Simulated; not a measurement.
# MoCl6K2, PBE: a self-consistent calculation at fixed positions

Program: an electronic-structure code (development build), plane waves with its own PAW datasets. The cell is a slab in vacuum. It was generated, and needn't be a real material.

## Input

Lengths are in Å, energies in eV and positions fractional. Keys for the starting density, mixing and convergence are left out.

```yaml
crystal:
  lattice:
    - [6.84392, 0.0, 0.0]
    - [3.428428, 5.953979, 0.0]
    - [0.0, 0.0, 16.514311]
  atoms:
    - { symbol: Mo, position: [0.194377, 0.135083, 0.170041] }
    - { symbol: Cl, position: [0.010164, 0.458573, 0.253965] }
    - { symbol: Cl, position: [0.466308, 0.044531, 0.25646] }
    - { symbol: Cl, position: [0.28137, 0.855658, 0.094124] }
    - { symbol: Cl, position: [0.861448, 0.336805, 0.093007] }
    - { symbol: Cl, position: [0.302409, 0.329782, 0.108885] }
    - { symbol: Cl, position: [0.01757, 0.000361, 0.250509] }
    - { symbol: K, position: [0.465709, 0.488008, 0.260592] }
    - { symbol: K, position: [0.777876, 0.846647, 0.087703] }
kpoints:
  mp_grid: { grid: [3, 3, 1], shift: [0.5, 0.5, 0.0] }
magnetization:
  spin_polarized: false
scf:
  occupations: { method: fermi_dirac }
  lower_state_search: "off"
hamiltonian:
  pseudopotentials: { kind: paw }
  xc: pbe
basis:
  ecutwfc: 420
```

## Result

- Free energy: -14518.2172 eV per cell, -1613.1352 eV per atom (its zero depends on the PAW datasets)
- Energy extrapolated to zero smearing: -14518.0523 eV per cell
- Valence electrons: 74
- k-points at the start of the run: 5
- Spin: not polarised

Electrons near each atom are the smooth valence density's integral over a sphere (radii in Å: Mo 1.40, Cl 1.28, K 1.40). The spheres may overlap, only waves up to 11 Å⁻¹ are summed, and the values aren't ionic charges.

| Atom | Electrons |
|---|---|
| Mo 1 | 13.49 |
| Cl 2 | 6.29 |
| Cl 3 | 6.38 |
| Cl 4 | 6.42 |
| Cl 5 | 6.28 |
| Cl 6 | 6.49 |
| Cl 7 | 6.31 |
| K 8 | 7.80 |
| K 9 | 7.79 |

Long-wave Fourier components of the smooth valence density, as its integral over the cell times exp(-iG·r), in electrons:

| h k l | d, Å | Re | Im |
|---|---|---|---|
| 0 0 1 | 16.514 | 29.7 | -57.8 |
| 0 0 2 | 8.257 | -24.3 | -34.1 |
| 0 1 0 | 5.954 | 8.11 | -12.2 |
| 1 1 0 | 5.936 | -7.85 | -10.2 |
| 1 0 0 | 5.931 | 5.06 | -14.4 |
| 0 1 1 | 5.601 | -5.79 | -9.26 |
| 0 1 -1 | 5.601 | 17.1 | 2.55 |
| 1 1 1 | 5.587 | -13.5 | 0.08 |
| 1 1 -1 | 5.587 | 2.88 | -11.3 |
| 1 0 1 | 5.582 | -9.38 | -7.52 |
| 1 0 -1 | 5.582 | 17.7 | -0.83 |
| 0 0 3 | 5.505 | -14.2 | 1.50 |
| 0 1 2 | 4.829 | -7.58 | 0.93 |
| 0 1 -2 | 4.829 | 5.46 | 17.0 |

This state isn't known to be the ground state.
